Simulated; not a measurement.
# GeV3, r2SCAN: a self-consistent calculation at fixed positions

Program: an electronic-structure code (development build), plane waves with its own PAW datasets. The cell is a known structure type with other elements put in, at an estimated volume. It was generated, and needn't be a real material.

## Input

Lengths are in Å, energies in eV and positions fractional. Keys for the starting density, mixing and convergence are left out.

```yaml
crystal:
  lattice:
    - [3.84720951, 0.0, 0.0]
    - [0.0, 3.84720951, 0.0]
    - [0.0, 0.0, 3.84720951]
  atoms:
    - { symbol: Ge, position: [0.0, 0.0, 0.0] }
    - { symbol: V, position: [0.0, 0.5, 0.5] }
    - { symbol: V, position: [0.5, 0.0, 0.5] }
    - { symbol: V, position: [0.5, 0.5, 0.0] }
kpoints:
  mp_grid: { grid: [5, 5, 5], shift: [0.0, 0.0, 0.0] }
magnetization:
  spin_polarized: false
scf:
  occupations: { method: fermi_dirac }
  lower_state_search: "off"
hamiltonian:
  pseudopotentials: { kind: paw }
  xc: r2scan
basis:
  ecutwfc: 500
```

## Result

- Free energy: -13055.1849 eV per cell, -3263.7962 eV per atom (its zero depends on the PAW datasets)
- Energy extrapolated to zero smearing: -13055.1251 eV per cell
- Valence electrons: 53
- k-points at the start of the run: 10
- Spin: not polarised

Electrons near each atom are the smooth valence density's integral over a sphere (radii in Å: Ge 1.40, V 1.40). The spheres may overlap, only waves up to 11 Å⁻¹ are summed, and the values aren't ionic charges.

| Atom | Electrons |
|---|---|
| Ge 1 | 13.39 |
| V 2 | 12.33 |
| V 3 | 12.33 |
| V 4 | 12.33 |

Long-wave Fourier components of the smooth valence density, as its integral over the cell times exp(-iG·r), in electrons:

| h k l | d, Å | Re | Im |
|---|---|---|---|
| 0 0 1 | 3.847 | 1.16 | 0.00 |
| 0 1 0 | 3.847 | 1.16 | 0.00 |
| 1 0 0 | 3.847 | 1.16 | 0.00 |
| 0 1 1 | 2.720 | 1.50 | 0.00 |
| 0 1 -1 | 2.720 | 1.50 | 0.00 |
| 1 0 1 | 2.720 | 1.50 | 0.00 |
| 1 0 -1 | 2.720 | 1.50 | 0.00 |
| 1 1 0 | 2.720 | 1.50 | 0.00 |
| 1 -1 0 | 2.720 | 1.50 | 0.00 |
| 1 1 1 | 2.221 | 27.0 | 0.00 |
| 1 1 -1 | 2.221 | 27.0 | 0.00 |
| 1 -1 1 | 2.221 | 27.0 | 0.00 |
| 1 -1 -1 | 2.221 | 27.0 | 0.00 |
| 0 0 2 | 1.924 | 23.2 | 0.00 |

This state isn't known to be the ground state.
